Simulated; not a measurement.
# Na4Mg2Sn2, PBE: a self-consistent calculation at fixed positions

Program: an electronic-structure code (development build), plane waves with its own PAW datasets. The cell is a slab in vacuum. It was generated, and needn't be a real material.

## Input

Lengths are in Å, energies in eV and positions fractional. Keys for the starting density, mixing and convergence are left out.

```yaml
crystal:
  lattice:
    - [5.047607, 0.0, 0.0]
    - [0.452187, -10.068774, 0.0]
    - [0.0, 0.0, 16.306448]
  atoms:
    - { symbol: Na, position: [0.054356, 0.557693, 0.138869] }
    - { symbol: Na, position: [0.650401, 0.09801, 0.062765] }
    - { symbol: Na, position: [0.057268, 0.925719, 0.141651] }
    - { symbol: Na, position: [0.562372, 0.401151, 0.036447] }
    - { symbol: Mg, position: [0.581734, 0.255594, 0.218537] }
    - { symbol: Mg, position: [0.607195, 0.757282, 0.224282] }
    - { symbol: Sn, position: [0.112975, 0.232656, 0.136083] }
    - { symbol: Sn, position: [0.54295, 0.74865, 0.042018] }
kpoints:
  mp_grid: { grid: [4, 2, 1], shift: [0.0, 0.5, 0.0] }
magnetization:
  spin_polarized: false
scf:
  occupations: { method: fermi_dirac }
  lower_state_search: "off"
hamiltonian:
  pseudopotentials: { kind: paw }
  xc: pbe
basis:
  ecutwfc: 420
```

## Result

- Free energy: -21839.3140 eV per cell, -2729.9143 eV per atom (its zero depends on the PAW datasets)
- Energy extrapolated to zero smearing: -21839.2435 eV per cell
- Valence electrons: 84
- k-points at the start of the run: 4
- Spin: not polarised

Electrons near each atom are the smooth valence density's integral over a sphere (radii in Å: Na 1.40, Mg 1.40, Sn 1.40). The spheres may overlap, only waves up to 11 Å⁻¹ are summed, and the values aren't ionic charges.

| Atom | Electrons |
|---|---|
| Na 1 | 8.23 |
| Na 2 | 8.28 |
| Na 3 | 8.27 |
| Na 4 | 8.21 |
| Mg 5 | 8.78 |
| Mg 6 | 8.73 |
| Sn 7 | 12.28 |
| Sn 8 | 12.08 |

Long-wave Fourier components of the smooth valence density, as its integral over the cell times exp(-iG·r), in electrons:

| h k l | d, Å | Re | Im |
|---|---|---|---|
| 0 0 1 | 16.306 | 53.8 | -52.3 |
| 0 1 0 | 10.069 | 1.13 | -2.93 |
| 0 1 1 | 8.567 | -3.97 | -3.25 |
| 0 1 -1 | 8.567 | 4.33 | 0.84 |
| 0 0 2 | 8.153 | 2.22 | -52.4 |
| 0 1 2 | 6.336 | -7.47 | 0.65 |
| 0 1 -2 | 6.336 | 3.81 | 5.94 |
| 0 0 3 | 5.436 | -15.6 | -20.1 |
| 1 0 0 | 5.043 | -13.1 | 8.75 |
| 0 2 0 | 5.034 | -23.7 | -0.21 |
| 1 0 1 | 4.817 | -5.69 | 7.01 |
| 1 0 -1 | 4.817 | -12.4 | 2.82 |
| 0 2 1 | 4.810 | -10.2 | 17.4 |
| 0 2 -1 | 4.810 | -8.68 | -18.5 |

This state isn't known to be the ground state.
